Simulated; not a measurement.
# HfCo2Sn, r2SCAN: a self-consistent calculation at fixed positions

Program: an electronic-structure code (development build), plane waves with its own PAW datasets. The cell is strained, with displaced atoms. It was generated, and needn't be a real material.

## Input

Lengths are in Å, energies in eV and positions fractional. Keys for the starting density, mixing and convergence are left out.

```yaml
crystal:
  lattice:
    - [0.044169, 3.123307, 3.008059]
    - [2.981639, 0.003857, 3.048371]
    - [3.0791, 3.26108, -0.093604]
  atoms:
    - { symbol: Hf, position: [0.010656, 0.985907, 0.975552] }
    - { symbol: Co, position: [0.270616, 0.247142, 0.254329] }
    - { symbol: Co, position: [0.737472, 0.729557, 0.781026] }
    - { symbol: Sn, position: [0.526546, 0.479599, 0.485661] }
kpoints:
  mp_grid: { grid: [5, 5, 5], shift: [0.0, 0.5, 0.0] }
magnetization:
  spin_polarized: false
scf:
  occupations: { method: gaussian, width: 0.0115 }
  lower_state_search: "off"
hamiltonian:
  pseudopotentials: { kind: paw }
  xc: r2scan
basis:
  ecutwfc: 500
```

## Result

- Free energy: -32035.3622 eV per cell, -8008.8405 eV per atom (its zero depends on the PAW datasets)
- Energy extrapolated to zero smearing: -32035.3618 eV per cell
- Valence electrons: 74
- k-points at the start of the run: 63
- Spin: not polarised

Electrons near each atom are the smooth valence density's integral over a sphere (radii in Å: Hf 1.40, Co 1.39, Sn 1.40). The spheres may overlap, only waves up to 11 Å⁻¹ are summed, and the values aren't ionic charges.

| Atom | Electrons |
|---|---|
| Hf 1 | 24.24 |
| Co 2 | 16.97 |
| Co 3 | 16.98 |
| Sn 4 | 12.60 |

Long-wave Fourier components of the smooth valence density, as the integral over the cell of the density times exp(-iG·r), in electrons:

| h k l | d, Å | Re | Im |
|---|---|---|---|
| 0 0 1 | 3.691 | 12.2 | 1.89 |
| 1 1 1 | 3.548 | 11.7 | 2.76 |
| 0 1 0 | 3.538 | 8.38 | 0.40 |
| 1 0 0 | 3.483 | 7.08 | 0.32 |
| 1 0 1 | 3.186 | 0.71 | 4.50 |
| 1 1 0 | 3.073 | 0.69 | -1.16 |
| 0 1 1 | 3.006 | -0.49 | 6.96 |
| 0 1 -1 | 2.260 | 40.5 | 3.18 |
| 1 1 2 | 2.237 | 39.6 | 1.60 |
| 2 1 1 | 2.166 | 38.9 | -1.02 |
| 1 0 -1 | 2.166 | 38.5 | -2.62 |
| 1 -1 0 | 2.139 | 38.4 | -5.66 |
| 1 2 1 | 2.131 | 38.2 | 4.59 |
| 1 0 2 | 1.956 | 5.28 | 3.03 |

This state isn't known to be the ground state. Spin polarisation was switched off, and a magnetic state may lie much lower.
